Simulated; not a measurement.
# SrBr2, r2SCAN: a self-consistent calculation at fixed positions

Program: an electronic-structure code (development build), plane waves with its own PAW datasets. The cell is a known structure type with other elements put in, then strained and with its atoms displaced. It was generated, and needn't be a real material.

## Input

Lengths are in Å, energies in eV and positions fractional. Keys for the starting density, mixing and convergence are left out.

```yaml
crystal:
  lattice:
    - [-0.005701, 3.585655, 3.608741]
    - [3.56584, 0.025825, 3.577215]
    - [3.568038, 3.556327, 0.023628]
  atoms:
    - { symbol: Sr, position: [0.044777, 0.996203, 0.991714] }
    - { symbol: Br, position: [0.180426, 0.290408, 0.302195] }
    - { symbol: Br, position: [0.68983, 0.831444, 0.72067] }
kpoints:
  mp_grid: { grid: [4, 5, 5], shift: [0.5, 0.0, 0.0] }
magnetization:
  spin_polarized: false
scf:
  occupations: { method: fermi_dirac, width: 0.1444 }
  lower_state_search: "off"
hamiltonian:
  pseudopotentials: { kind: paw }
  xc: r2scan
basis:
  ecutwfc: 500
```

## Result

- Free energy: -9147.3526 eV per cell, -3049.1175 eV per atom (its zero depends on the PAW datasets)
- Energy extrapolated to zero smearing: -9147.3526 eV per cell
- Valence electrons: 24
- k-points at the start of the run: 50
- Spin: not polarised

Electrons near each atom are the smooth valence density's integral over a sphere (radii in Å: Sr 1.40, Br 1.40). The spheres may overlap, only waves up to 11 Å⁻¹ are summed, and the values aren't ionic charges.

| Atom | Electrons |
|---|---|
| Sr 1 | 8.07 |
| Br 2 | 6.23 |
| Br 3 | 6.24 |

Long-wave Fourier components of the smooth valence density, as its integral over the cell times exp(-iG·r), in electrons:

| h k l | d, Å | Re | Im |
|---|---|---|---|
| 1 0 0 | 4.147 | 6.23 | -1.62 |
| 1 1 1 | 4.139 | 7.00 | -1.31 |
| 0 0 1 | 4.102 | 3.94 | 0.48 |
| 0 1 0 | 4.099 | 7.26 | -0.28 |
| 1 1 0 | 3.581 | -2.26 | -1.63 |
| 0 1 1 | 3.570 | -1.31 | 3.82 |
| 1 0 1 | 3.558 | -1.66 | -3.77 |
| 2 1 1 | 2.544 | 7.04 | -0.34 |
| 1 0 -1 | 2.531 | 6.82 | 0.56 |
| 1 2 1 | 2.525 | 7.22 | -2.31 |
| 1 -1 0 | 2.521 | 6.26 | 1.65 |
| 1 1 2 | 2.519 | 7.26 | -1.00 |
| 0 1 -1 | 2.505 | 7.01 | -1.19 |
| 2 1 0 | 2.168 | 2.01 | -1.57 |

This state isn't known to be the ground state.
